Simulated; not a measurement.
# Zr2, PBE: a self-consistent calculation at fixed positions

Program: an electronic-structure code (development build), plane waves with its own PAW datasets. The cell is a crystal's, with a point defect. It was generated, and needn't be a real material.

## Input

Lengths are in Å, energies in eV and positions fractional. Keys for the starting density, mixing and convergence are left out.

```yaml
crystal:
  lattice:
    - [0.016423, 3.295509, -0.010225]
    - [3.18617, 0.016423, 0.019873]
    - [1.568586, 1.672795, -5.325344]
  atoms:
    - { symbol: Zr, position: [0.258525, 0.424983, 0.315714] }
    - { symbol: Zr, position: [0.63242, 0.635365, 0.68365] }
kpoints:
  mp_grid: { grid: [6, 6, 4], shift: [0.5, 0.0, 0.0] }
magnetization:
  spin_polarized: false
scf:
  occupations: { method: fermi_dirac }
  lower_state_search: "off"
hamiltonian:
  pseudopotentials: { kind: paw }
  xc: pbe
basis:
  ecutwfc: 420
```

## Result

- Free energy: -8366.7199 eV per cell, -4183.3599 eV per atom (its zero depends on the PAW datasets)
- Energy extrapolated to zero smearing: -8366.6933 eV per cell
- Valence electrons: 24
- k-points at the start of the run: 72
- Spin: not polarised

Electrons near each atom are the smooth valence density's integral over a sphere (radii in Å: Zr 1.40). The spheres may overlap, only waves up to 11 Å⁻¹ are summed, and the values aren't ionic charges.

| Atom | Electrons |
|---|---|
| Zr 1 | 10.07 |
| Zr 2 | 10.07 |

Long-wave Fourier components of the smooth valence density, as its integral over the cell times exp(-iG·r), in electrons:

| h k l | d, Å | Re | Im |
|---|---|---|---|
| 0 0 1 | 5.330 | -7.65 | -0.02 |
| 1 0 1 | 3.154 | -7.99 | -2.87 |
| 1 0 0 | 3.143 | -4.40 | -1.57 |
| 0 1 0 | 3.063 | -9.25 | 1.78 |
| 0 1 1 | 3.042 | -2.76 | 0.52 |
| 0 0 2 | 2.665 | -6.62 | -0.03 |
| 1 0 2 | 2.424 | 7.90 | 2.85 |
| 1 0 -1 | 2.409 | 8.23 | 2.92 |
| 0 1 -1 | 2.387 | 7.52 | -1.46 |
| 0 1 2 | 2.357 | 8.13 | -1.53 |
| 1 1 1 | 2.302 | 8.07 | 1.26 |
| 1 -1 0 | 2.279 | 6.11 | 3.60 |
| 1 1 0 | 2.117 | -1.68 | -0.26 |
| 1 1 2 | 2.110 | -3.59 | -0.57 |

This state isn't known to be the ground state.
